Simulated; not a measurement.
# Cl2Ba2H2, PBE: a self-consistent calculation at fixed positions

Program: an electronic-structure code (development build), plane waves with its own PAW datasets. The cell matches entry 1534955 of the Crystallography Open Database, at 1.004 times its volume per atom.

## Input

Lengths are in Å, energies in eV and positions fractional. Keys for the starting density, mixing and convergence are left out.

```yaml
crystal:
  lattice:
    - [4.399537, 0.0, 0.0]
    - [0.0, 4.399537, 0.0]
    - [0.0, 0.0, 7.247121]
  atoms:
    - { symbol: Cl, position: [0.25, 0.25, 0.6526] }
    - { symbol: Cl, position: [0.75, 0.75, 0.3474] }
    - { symbol: Ba, position: [0.25, 0.25, 0.2091] }
    - { symbol: Ba, position: [0.75, 0.75, 0.7909] }
    - { symbol: H, position: [0.75, 0.25, 0.0] }
    - { symbol: H, position: [0.25, 0.75, 0.0] }
kpoints:
  mp_grid: { grid: [4, 4, 3], shift: [0.5, 0.5, 0.5] }
magnetization:
  spin_polarized: false
scf:
  occupations: { method: fermi_dirac }
  lower_state_search: "off"
hamiltonian:
  pseudopotentials: { kind: paw }
  xc: pbe
basis:
  ecutwfc: 420
```

## Result

- Free energy: -14099.4358 eV per cell, -2349.9060 eV per atom (its zero depends on the PAW datasets)
- Energy extrapolated to zero smearing: -14099.4358 eV per cell
- Valence electrons: 36
- k-points at the start of the run: 6
- Spin: not polarised

Electrons near each atom are the smooth valence density's integral over a sphere (radii in Å: Cl 1.28, Ba 1.40, H 0.66). The spheres may overlap, only waves up to 11 Å⁻¹ are summed, and the values aren't ionic charges.

| Atom | Electrons |
|---|---|
| Cl 1 | 6.23 |
| Cl 2 | 6.23 |
| Ba 3 | 7.34 |
| Ba 4 | 7.34 |
| H 5 | 0.64 |
| H 6 | 0.64 |

Long-wave Fourier components of the smooth valence density, as its integral over the cell times exp(-iG·r), in electrons:

| h k l | d, Å | Re | Im |
|---|---|---|---|
| 0 0 1 | 7.247 | -1.07 | 0.00 |
| 0 1 1 | 3.761 | -1.81 | 0.00 |
| 0 1 -1 | 3.761 | 1.81 | 0.00 |
| 1 0 1 | 3.761 | -1.81 | 0.00 |
| 1 0 -1 | 3.761 | 1.81 | 0.00 |
| 0 0 2 | 3.624 | -9.13 | 0.00 |
| 1 1 0 | 3.111 | -13.1 | 0.00 |
| 1 -1 0 | 3.111 | 13.1 | 0.00 |
| 1 1 1 | 2.859 | 3.84 | 0.00 |
| 1 1 -1 | 2.859 | 3.84 | 0.00 |
| 1 -1 1 | 2.859 | -3.84 | 0.00 |
| 1 -1 -1 | 2.859 | -3.84 | 0.00 |
| 0 1 2 | 2.797 | -8.91 | 0.00 |
| 0 1 -2 | 2.797 | 8.91 | 0.00 |

This state isn't known to be the ground state.
